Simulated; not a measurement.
# Sb2Be2Na2AuLi2Si, r2SCAN: a self-consistent calculation at fixed positions

Program: an electronic-structure code (development build), plane waves with its own PAW datasets. The cell is a stack of two films. It was generated, and needn't be a real material.

## Input

Lengths are in Å, energies in eV and positions fractional. Keys for the starting density, mixing and convergence are left out.

```yaml
crystal:
  lattice:
    - [4.180084, -0.028351, -2.0e-05]
    - [-2.114595, 3.670217, -0.035525]
    - [-6.5e-05, -0.130129, 13.372566]
  atoms:
    - { symbol: Sb, position: [0.350787, 0.785675, 0.593021] }
    - { symbol: Sb, position: [0.686896, 0.451817, 0.259507] }
    - { symbol: Be, position: [0.361088, 0.7814, 0.258026] }
    - { symbol: Be, position: [0.687584, 0.472865, 0.586711] }
    - { symbol: Na, position: [0.028618, 0.119479, 0.425276] }
    - { symbol: Na, position: [0.026781, 0.111715, 0.082916] }
    - { symbol: Au, position: [0.551016, 0.995697, 0.793066] }
    - { symbol: Li, position: [0.890201, 0.657015, 0.723739] }
    - { symbol: Si, position: [0.244461, 0.353842, 0.859272] }
    - { symbol: Li, position: [0.8805, 0.653519, 0.926477] }
kpoints:
  mp_grid: { grid: [5, 5, 2], shift: [0.0, 0.0, 0.0] }
magnetization:
  spin_polarized: false
scf:
  occupations: { method: gaussian, width: 0.1237 }
  lower_state_search: "off"
hamiltonian:
  pseudopotentials: { kind: paw }
  xc: r2scan
basis:
  ecutwfc: 500
```

## Result

- Free energy: -30376.0650 eV per cell, -3037.6065 eV per atom (its zero depends on the PAW datasets)
- Energy extrapolated to zero smearing: -30376.0554 eV per cell
- Valence electrons: 81
- k-points at the start of the run: 26
- Spin: not polarised

Electrons near each atom are the smooth valence density's integral over a sphere (radii in Å: Sb 1.40, Be 1.31, Na 1.40, Au 1.40, Li 1.40, Si 1.40). The spheres may overlap, only waves up to 11 Å⁻¹ are summed, and the values aren't ionic charges.

| Atom | Electrons |
|---|---|
| Sb 1 | 13.34 |
| Sb 2 | 13.31 |
| Be 3 | 1.76 |
| Be 4 | 1.88 |
| Na 5 | 8.23 |
| Na 6 | 8.22 |
| Au 7 | 18.02 |
| Li 8 | 3.26 |
| Si 9 | 3.26 |
| Li 10 | 2.75 |

Long-wave Fourier components of the smooth valence density, as its integral over the cell times exp(-iG·r), in electrons:

| h k l | d, Å | Re | Im |
|---|---|---|---|
| 0 0 1 | 13.371 | -5.46 | 9.20 |
| 0 0 2 | 6.685 | -16.1 | 0.90 |
| 0 0 3 | 4.457 | -8.31 | 0.95 |
| 0 1 0 | 3.655 | 12.6 | 0.51 |
| 1 -1 0 | 3.650 | -7.83 | 2.48 |
| 1 0 0 | 3.608 | -6.57 | 4.15 |
| 0 1 -1 | 3.543 | 15.4 | -23.0 |
| 1 -1 1 | 3.530 | -5.01 | -23.7 |
| 1 -1 -1 | 3.513 | 15.4 | 19.8 |
| 0 1 1 | 3.509 | -12.3 | 8.54 |
| 1 0 -1 | 3.492 | -3.93 | 22.2 |
| 1 0 1 | 3.475 | 9.82 | -8.63 |
| 0 0 4 | 3.343 | 3.26 | -18.1 |
| 0 1 -2 | 3.234 | -3.87 | -2.27 |

This state isn't known to be the ground state.
